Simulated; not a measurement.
# Si3Zr4, r2SCAN: a self-consistent calculation at fixed positions

Program: an electronic-structure code (development build), plane waves with its own PAW datasets. The cell is a crystal's, with a point defect. It was generated, and needn't be a real material.

## Input

Lengths are in Å, energies in eV and positions fractional. Keys for the starting density, mixing and convergence are left out.

```yaml
crystal:
  lattice:
    - [6.665395, 0.028464, -0.03773]
    - [0.015585, 3.592106, -0.009856]
    - [-0.028606, -0.013647, 5.045301]
  atoms:
    - { symbol: Si, position: [0.963292, 0.245807, 0.6276] }
    - { symbol: Si, position: [0.528882, 0.312875, 0.876613] }
    - { symbol: Si, position: [0.908745, 0.715627, 0.401484] }
    - { symbol: Zr, position: [0.151434, 0.213456, 0.117816] }
    - { symbol: Zr, position: [0.345362, 0.705345, 0.624987] }
    - { symbol: Zr, position: [0.674443, 0.227973, 0.38005] }
    - { symbol: Zr, position: [0.80009, 0.667562, 0.842354] }
kpoints:
  mp_grid: { grid: [3, 5, 4], shift: [0.0, 0.0, 0.5] }
magnetization:
  spin_polarized: false
scf:
  occupations: { method: fermi_dirac }
  lower_state_search: "off"
hamiltonian:
  pseudopotentials: { kind: paw }
  xc: r2scan
basis:
  ecutwfc: 500
```

## Result

- Free energy: -18694.5632 eV per cell, -2670.6519 eV per atom (its zero depends on the PAW datasets)
- Energy extrapolated to zero smearing: -18694.4837 eV per cell
- Valence electrons: 60
- k-points at the start of the run: 30
- Spin: not polarised

Electrons near each atom are the smooth valence density's integral over a sphere (radii in Å: Si 1.40, Zr 1.40). The spheres may overlap, only waves up to 11 Å⁻¹ are summed, and the values aren't ionic charges.

| Atom | Electrons |
|---|---|
| Si 1 | 4.79 |
| Si 2 | 4.19 |
| Si 3 | 4.61 |
| Zr 4 | 10.00 |
| Zr 5 | 10.23 |
| Zr 6 | 10.69 |
| Zr 7 | 10.94 |

Long-wave Fourier components of the smooth valence density, as its integral over the cell times exp(-iG·r), in electrons:

| h k l | d, Å | Re | Im |
|---|---|---|---|
| 1 0 0 | 6.665 | 1.26 | 5.19 |
| 0 0 1 | 5.045 | -3.48 | 4.03 |
| 1 0 -1 | 4.045 | 7.48 | 0.60 |
| 1 0 1 | 4.001 | 5.06 | -4.83 |
| 0 1 0 | 3.592 | -4.11 | -2.66 |
| 2 0 0 | 3.332 | -10.7 | 0.01 |
| 1 1 0 | 3.173 | 0.92 | -3.62 |
| 1 -1 0 | 3.151 | 0.57 | -0.86 |
| 0 1 -1 | 2.933 | 13.6 | 3.45 |
| 0 1 1 | 2.919 | -14.0 | -6.97 |
| 2 0 -1 | 2.795 | 12.2 | -2.88 |
| 2 0 1 | 2.766 | -12.3 | -4.26 |
| 1 1 -1 | 2.699 | -13.0 | -3.27 |
| 1 1 1 | 2.674 | -9.14 | -4.58 |

This state isn't known to be the ground state.
